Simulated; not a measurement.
# N4Al8C3, PBE: a self-consistent calculation at fixed positions

Program: an electronic-structure code (development build), plane waves with its own PAW datasets. The cell is disordered. It was generated, and needn't be a real material.

## Input

Lengths are in Å, energies in eV and positions fractional. Keys for the starting density, mixing and convergence are left out.

```yaml
crystal:
  lattice:
    - [5.082383, 0.345714, -0.560753]
    - [1.257289, 6.86134, 0.052731]
    - [-0.566226, -1.007967, 5.449449]
  atoms:
    - { symbol: "N", position: [0.620235, 0.883286, 0.670075] }
    - { symbol: "N", position: [0.989064, 0.076516, 0.829766] }
    - { symbol: Al, position: [0.105681, 0.369147, 0.232324] }
    - { symbol: Al, position: [0.085481, 0.591103, 0.672728] }
    - { symbol: "N", position: [0.933288, 0.097253, 0.198821] }
    - { symbol: "N", position: [0.603688, 0.01236, 0.399415] }
    - { symbol: Al, position: [0.739885, 0.48322, 0.85147] }
    - { symbol: Al, position: [0.446283, 0.040718, 0.002614] }
    - { symbol: C, position: [0.817678, 0.216425, 0.545242] }
    - { symbol: C, position: [0.916554, 0.853896, 0.950498] }
    - { symbol: Al, position: [0.37366, 0.715168, 0.087756] }
    - { symbol: Al, position: [0.59727, 0.365284, 0.202446] }
    - { symbol: Al, position: [0.009369, 0.820458, 0.360654] }
    - { symbol: Al, position: [0.401281, 0.249544, 0.659608] }
    - { symbol: C, position: [0.574684, 0.629437, 0.498508] }
kpoints:
  mp_grid: { grid: [4, 3, 4], shift: [0.0, 0.0, 0.0] }
magnetization:
  spin_polarized: false
scf:
  occupations: { method: fermi_dirac }
  lower_state_search: "off"
hamiltonian:
  pseudopotentials: { kind: paw }
  xc: pbe
basis:
  ecutwfc: 420
```

## Result

- Free energy: -6568.7903 eV per cell, -437.9194 eV per atom (its zero depends on the PAW datasets)
- Energy extrapolated to zero smearing: -6568.6998 eV per cell
- Valence electrons: 56
- k-points at the start of the run: 26
- Spin: not polarised

Electrons near each atom are the smooth valence density's integral over a sphere (radii in Å: N 1.02, Al 1.40, C 1.06). The spheres may overlap, only waves up to 11 Å⁻¹ are summed, and the values aren't ionic charges.

| Atom | Electrons |
|---|---|
| N 1 | 4.54 |
| N 2 | 4.48 |
| Al 3 | 2.23 |
| Al 4 | 2.31 |
| N 5 | 4.61 |
| N 6 | 4.64 |
| Al 7 | 2.33 |
| Al 8 | 2.27 |
| C 9 | 3.42 |
| C 10 | 3.46 |
| Al 11 | 2.29 |
| Al 12 | 2.48 |
| Al 13 | 2.14 |
| Al 14 | 2.21 |
| C 15 | 3.41 |

Long-wave Fourier components of the smooth valence density, as its integral over the cell times exp(-iG·r), in electrons:

| h k l | d, Å | Re | Im |
|---|---|---|---|
| 0 1 0 | 6.695 | 11.9 | -1.04 |
| 0 0 1 | 5.378 | -3.31 | 1.57 |
| 1 0 0 | 4.886 | 1.75 | 11.5 |
| 0 1 -1 | 4.520 | 4.24 | -0.24 |
| 1 1 0 | 4.417 | 4.22 | 1.25 |
| 1 0 -1 | 3.998 | 9.24 | -4.77 |
| 1 1 -1 | 3.953 | 3.13 | 3.05 |
| 0 1 1 | 3.928 | -1.41 | 0.44 |
| 1 -1 0 | 3.601 | 3.18 | 10.1 |
| 0 2 0 | 3.348 | 3.78 | -3.61 |
| 1 0 1 | 3.327 | 6.98 | -4.05 |
| 1 2 0 | 3.082 | -1.34 | -2.23 |
| 1 -1 -1 | 3.075 | 5.24 | -6.26 |
| 1 1 1 | 3.048 | 4.91 | -1.01 |

This state isn't known to be the ground state.
